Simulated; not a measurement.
# Hf4Cd4Ru4, a composed functional: a self-consistent calculation at fixed positions

Program: an electronic-structure code (development build), plane waves with its own PAW datasets. The cell is a known structure type with other elements put in, at an estimated volume. It was generated, and needn't be a real material.

## Input

Lengths are in Å, energies in eV and positions fractional. Keys for the starting density, mixing and convergence are left out.

```yaml
crystal:
  lattice:
    - [6.83665908, 0.0, 0.0]
    - [0.0, 4.03123527, 0.0]
    - [0.0, 0.0, 7.87204364]
  atoms:
    - { symbol: Hf, position: [0.0274, 0.25, 0.1815] }
    - { symbol: Hf, position: [0.4726, 0.75, 0.6815] }
    - { symbol: Hf, position: [0.5274, 0.25, 0.3185] }
    - { symbol: Hf, position: [0.9726, 0.75, 0.8185] }
    - { symbol: Cd, position: [0.7645, 0.25, 0.6312] }
    - { symbol: Cd, position: [0.7355, 0.75, 0.1312] }
    - { symbol: Cd, position: [0.2645, 0.25, 0.8688] }
    - { symbol: Cd, position: [0.2355, 0.75, 0.3688] }
    - { symbol: Ru, position: [0.1426, 0.25, 0.559] }
    - { symbol: Ru, position: [0.3574, 0.75, 0.059] }
    - { symbol: Ru, position: [0.6426, 0.25, 0.941] }
    - { symbol: Ru, position: [0.8574, 0.75, 0.441] }
kpoints:
  mp_grid: { grid: [3, 5, 3], shift: [0.5, 0.5, 0.0] }
magnetization:
  spin_polarized: false
scf:
  occupations: { method: gaussian, width: 0.106 }
  lower_state_search: "off"
hamiltonian:
  pseudopotentials: { kind: paw }
  xc:
    exchange: { pbe: { weight: 1.0, kappa: 1.254, mu: 0.1091 } }
    correlation: lyp
basis:
  ecutwfc: 420
```

## Result

- Free energy: -118035.9387 eV per cell, -9836.3282 eV per atom (its zero depends on the PAW datasets)
- Energy extrapolated to zero smearing: -118035.8903 eV per cell
- Valence electrons: 248
- k-points at the start of the run: 12
- Spin: not polarised

Electrons near each atom are the smooth valence density's integral over a sphere (radii in Å: Hf 1.40, Cd 1.40, Ru 1.40). The spheres may overlap, only waves up to 11 Å⁻¹ are summed, and the values aren't ionic charges.

| Atom | Electrons |
|---|---|
| Hf 1 | 23.86 |
| Hf 2 | 23.86 |
| Hf 3 | 23.86 |
| Hf 4 | 23.86 |
| Cd 5 | 19.36 |
| Cd 6 | 19.36 |
| Cd 7 | 19.36 |
| Cd 8 | 19.36 |
| Ru 9 | 15.19 |
| Ru 10 | 15.19 |
| Ru 11 | 15.19 |
| Ru 12 | 15.19 |

Long-wave Fourier components of the smooth valence density, as its integral over the cell times exp(-iG·r), in electrons:

| h k l | d, Å | Re | Im |
|---|---|---|---|
| 1 0 1 | 5.162 | 1.11 | 0.00 |
| 1 0 -1 | 5.162 | 1.11 | 0.00 |
| 0 0 2 | 3.936 | -22.5 | 0.00 |
| 0 1 1 | 3.588 | -9.83 | 0.00 |
| 0 1 -1 | 3.588 | 9.83 | 0.00 |
| 2 0 0 | 3.418 | 3.64 | 0.00 |
| 1 0 2 | 3.411 | 25.3 | 0.00 |
| 1 0 -2 | 3.411 | -25.3 | 0.00 |
| 1 1 1 | 3.177 | -13.2 | 0.00 |
| 1 1 -1 | 3.177 | -13.2 | 0.00 |
| 1 -1 1 | 3.177 | 13.2 | 0.00 |
| 1 -1 -1 | 3.177 | 13.2 | 0.00 |
| 2 0 1 | 3.135 | -15.0 | 0.00 |
| 2 0 -1 | 3.135 | 15.0 | 0.00 |

This state isn't known to be the ground state.
